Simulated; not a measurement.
# P2Mn2Na2, a composed functional: a self-consistent calculation at fixed positions

Program: an electronic-structure code (development build), plane waves with its own PAW datasets. The cell is a known structure type with other elements put in, at an estimated volume. It was generated, and needn't be a real material.

## Input

Lengths are in Å, energies in eV and positions fractional. Keys for the starting density, mixing and convergence are left out.

```yaml
crystal:
  lattice:
    - [4.09401704, 0.0, 0.0]
    - [0.0, 4.09401704, 0.0]
    - [0.0, 0.0, 6.88857805]
  atoms:
    - { symbol: P, position: [0.0, 0.5, 0.213] }
    - { symbol: P, position: [0.5, 0.0, 0.787] }
    - { symbol: Mn, position: [0.0, 0.0, 0.0], spin: 4.5 }
    - { symbol: Mn, position: [0.5, 0.5, 0.0], spin: -4.5 }
    - { symbol: Na, position: [0.0, 0.5, 0.64] }
    - { symbol: Na, position: [0.5, 0.0, 0.36] }
kpoints:
  mp_grid: { grid: [5, 5, 3], shift: [0, 0, 0] }
magnetization:
  spin_polarized: true
scf:
  occupations: { method: fermi_dirac, width: 0.0142 }
hamiltonian:
  pseudopotentials: { kind: paw }
  xc:
    exchange: pbe
    correlation: pbe
    exx: { coeff: 0.41, omega: 0.316 }
total_charge: 1
basis:
  ecutwfc: 420
```

## Result

- Free energy: -12293.0207 eV per cell, -2048.8368 eV per atom (its zero depends on the PAW datasets)
- Energy extrapolated to zero smearing: -12293.0202 eV per cell
- Valence electrons: 57
- k-points at the start of the run: 12
- Spin: collinear
- Total spin moment of the cell: about -0.2 μB

Electrons near each atom are the smooth valence density's integral over a sphere (radii in Å: P 1.39, Mn 1.40, Na 1.40). The spheres may overlap, only waves up to 11 Å⁻¹ are summed, and the values aren't ionic charges. The spin moments are the program's own, from other spheres that don't overlap.

| Atom | Electrons | Spin moment, μB |
|---|---|---|
| P 1 | 4.48 | -0.05 |
| P 2 | 4.48 | -0.05 |
| Mn 3 | 14.09 | 4.25 |
| Mn 4 | 14.09 | -4.28 |
| Na 5 | 8.24 | 0.00 |
| Na 6 | 8.24 | 0.00 |

Long-wave Fourier components of the smooth valence density, as its integral over the cell times exp(-iG·r), in electrons:

| h k l | d, Å | Re | Im |
|---|---|---|---|
| 0 0 1 | 6.889 | 18.8 | 0.00 |
| 0 1 1 | 3.519 | 0.00 | -6.14 |
| 0 1 -1 | 3.519 | 0.00 | 6.14 |
| 1 0 1 | 3.519 | 0.00 | 6.14 |
| 1 0 -1 | 3.519 | 0.00 | -6.14 |
| 0 0 2 | 3.444 | 15.4 | 0.00 |
| 1 1 0 | 2.895 | 3.69 | 0.00 |
| 1 -1 0 | 2.895 | 3.69 | 0.00 |
| 1 1 1 | 2.669 | 26.6 | 0.00 |
| 1 1 -1 | 2.669 | 26.6 | 0.00 |
| 1 -1 1 | 2.669 | 26.6 | 0.00 |
| 1 -1 -1 | 2.669 | 26.6 | 0.00 |
| 0 1 2 | 2.636 | 0.00 | 13.6 |
| 0 1 -2 | 2.636 | 0.00 | -13.6 |

This state isn't known to be the ground state.
